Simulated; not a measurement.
# Ga8Ba2, BLYP: a self-consistent calculation at fixed positions

Program: an electronic-structure code (development build), plane waves with its own PAW datasets. The cell is a slab in vacuum. It was generated, and needn't be a real material.

## Input

Lengths are in Å, energies in eV and positions fractional. Keys for the starting density, mixing and convergence are left out.

```yaml
crystal:
  lattice:
    - [4.576108, 0.0, 0.0]
    - [0.035946, 4.596826, 0.0]
    - [0.0, 0.0, 26.41621962]
  atoms:
    - { symbol: Ga, position: [0.307351, 0.196022, 0.47584274] }
    - { symbol: Ga, position: [0.802582, 0.690447, 0.67822799] }
    - { symbol: Ga, position: [0.810092, 0.690906, 0.47356617] }
    - { symbol: Ga, position: [0.310236, 0.203518, 0.67777547] }
    - { symbol: Ga, position: [0.314164, 0.691657, 0.42146665] }
    - { symbol: Ga, position: [0.812349, 0.186463, 0.62716813] }
    - { symbol: Ga, position: [0.330273, 0.688455, 0.32177201] }
    - { symbol: Ga, position: [0.819757, 0.190676, 0.52519073] }
    - { symbol: Ba, position: [0.81687, 0.203862, 0.37327589] }
    - { symbol: Ba, position: [0.303399, 0.70685, 0.57567198] }
kpoints:
  mp_grid: { grid: [4, 4, 1], shift: [0.0, 0.0, 0.0] }
magnetization:
  spin_polarized: false
scf:
  occupations: { method: fermi_dirac, width: 0.0123 }
  lower_state_search: "off"
hamiltonian:
  pseudopotentials: { kind: paw }
  xc: blyp
efield:
  axis: 3
  dipole_correction: true
basis:
  ecutwfc: 420
```

## Result

- Free energy: -42280.8755 eV per cell, -4228.0876 eV per atom (its zero depends on the PAW datasets)
- Energy extrapolated to zero smearing: -42280.8719 eV per cell
- Valence electrons: 124
- k-points at the start of the run: 10
- Spin: not polarised

Electrons near each atom are the smooth valence density's integral over a sphere (radii in Å: Ga 1.40, Ba 1.40). The spheres may overlap, only waves up to 11 Å⁻¹ are summed, and the values aren't ionic charges.

| Atom | Electrons |
|---|---|
| Ga 1 | 12.05 |
| Ga 2 | 11.80 |
| Ga 3 | 12.05 |
| Ga 4 | 11.81 |
| Ga 5 | 12.13 |
| Ga 6 | 12.11 |
| Ga 7 | 11.74 |
| Ga 8 | 12.13 |
| Ba 9 | 7.36 |
| Ba 10 | 7.38 |

Long-wave Fourier components of the smooth valence density, as the integral over the cell of the density times exp(-iG·r), in electrons:

| h k l | d, Å | Re | Im |
|---|---|---|---|
| 0 0 1 | 26.416 | -91.2 | 10.2 |
| 0 0 2 | 13.208 | 24.5 | -6.39 |
| 0 0 3 | 8.805 | 16.1 | -9.55 |
| 0 0 4 | 6.604 | -6.31 | 22.6 |
| 0 0 5 | 5.283 | -24.3 | -21.4 |
| 0 1 0 | 4.597 | -0.88 | -0.29 |
| 1 0 0 | 4.576 | -0.61 | 0.29 |
| 0 1 1 | 4.529 | 15.7 | 9.48 |
| 0 1 -1 | 4.529 | -17.2 | -3.77 |
| 1 0 1 | 4.509 | -17.1 | 4.80 |
| 1 0 -1 | 4.509 | 14.4 | -9.90 |
| 0 0 6 | 4.403 | 33.0 | 9.69 |
| 0 1 2 | 4.341 | -16.5 | -15.2 |
| 0 1 -2 | 4.341 | 23.2 | 1.85 |

This state isn't known to be the ground state.
